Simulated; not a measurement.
# Ge2Cd2P4Zn, RPBE: a self-consistent calculation at fixed positions

Program: an electronic-structure code (development build), plane waves with its own PAW datasets. The cell is a crystal's, with a point defect. It was generated, and needn't be a real material.

## Input

Lengths are in Å, energies in eV and positions fractional. Keys for the starting density, mixing and convergence are left out.

```yaml
crystal:
  lattice:
    - [0.265778, 5.706761, -0.026382]
    - [5.796002, 0.265778, 0.082617]
    - [2.953392, 3.011017, -5.641322]
  atoms:
    - { symbol: Ge, position: [0.502721, 0.492577, 0.986031] }
    - { symbol: Ge, position: [0.250689, 0.76446, 0.512942] }
    - { symbol: Cd, position: [0.985, 0.970822, 0.008079] }
    - { symbol: Cd, position: [0.772177, 0.269722, 0.480945] }
    - { symbol: P, position: [0.359213, 0.429394, 0.758042] }
    - { symbol: P, position: [0.611331, 0.132746, 0.228529] }
    - { symbol: P, position: [0.886822, 0.848998, 0.731845] }
    - { symbol: P, position: [0.153879, 0.611414, 0.268019] }
    - { symbol: Zn, position: [0.842932, 0.764601, 0.446152] }
kpoints:
  mp_grid: { grid: [4, 4, 3], shift: [0.5, 0.0, 0.0] }
magnetization:
  spin_polarized: false
scf:
  occupations: { method: cold, width: 0.0141 }
  lower_state_search: "off"
hamiltonian:
  pseudopotentials: { kind: paw }
  xc: rpbe
total_charge: -1
basis:
  ecutwfc: 420
```

## Result

- Free energy: -31473.8502 eV per cell, -3497.0945 eV per atom (its zero depends on the PAW datasets)
- Energy extrapolated to zero smearing: -31473.8501 eV per cell
- Valence electrons: 101
- k-points at the start of the run: 24
- Spin: not polarised

Electrons near each atom are the smooth valence density's integral over a sphere (radii in Å: Ge 1.40, Cd 1.40, P 1.39, Zn 1.40). The spheres may overlap, only waves up to 11 Å⁻¹ are summed, and the values aren't ionic charges.

| Atom | Electrons |
|---|---|
| Ge 1 | 13.21 |
| Ge 2 | 13.43 |
| Cd 3 | 18.97 |
| Cd 4 | 18.88 |
| P 5 | 4.73 |
| P 6 | 4.73 |
| P 7 | 4.93 |
| P 8 | 5.02 |
| Zn 9 | 11.92 |

Long-wave Fourier components of the smooth valence density, as its integral over the cell times exp(-iG·r), in electrons:

| h k l | d, Å | Re | Im |
|---|---|---|---|
| 0 0 1 | 5.668 | -10.1 | -4.42 |
| 0 1 0 | 5.207 | 3.31 | 8.91 |
| 1 0 1 | 5.106 | 2.14 | -14.0 |
| 0 1 1 | 5.088 | 4.17 | -5.93 |
| 1 0 0 | 5.062 | 12.8 | 14.3 |
| 1 1 1 | 4.254 | 9.21 | 6.13 |
| 1 -1 0 | 3.878 | 8.06 | -6.39 |
| 1 1 0 | 3.424 | 42.1 | 14.4 |
| 1 1 2 | 3.381 | 39.6 | -7.06 |
| 1 -1 1 | 3.241 | 39.1 | 9.32 |
| 0 1 -1 | 3.204 | 4.42 | -0.73 |
| 1 0 2 | 3.163 | 1.66 | 11.8 |
| 1 -1 -1 | 3.161 | 41.4 | -3.60 |
| 1 0 -1 | 3.132 | -7.75 | -6.15 |

This state isn't known to be the ground state.
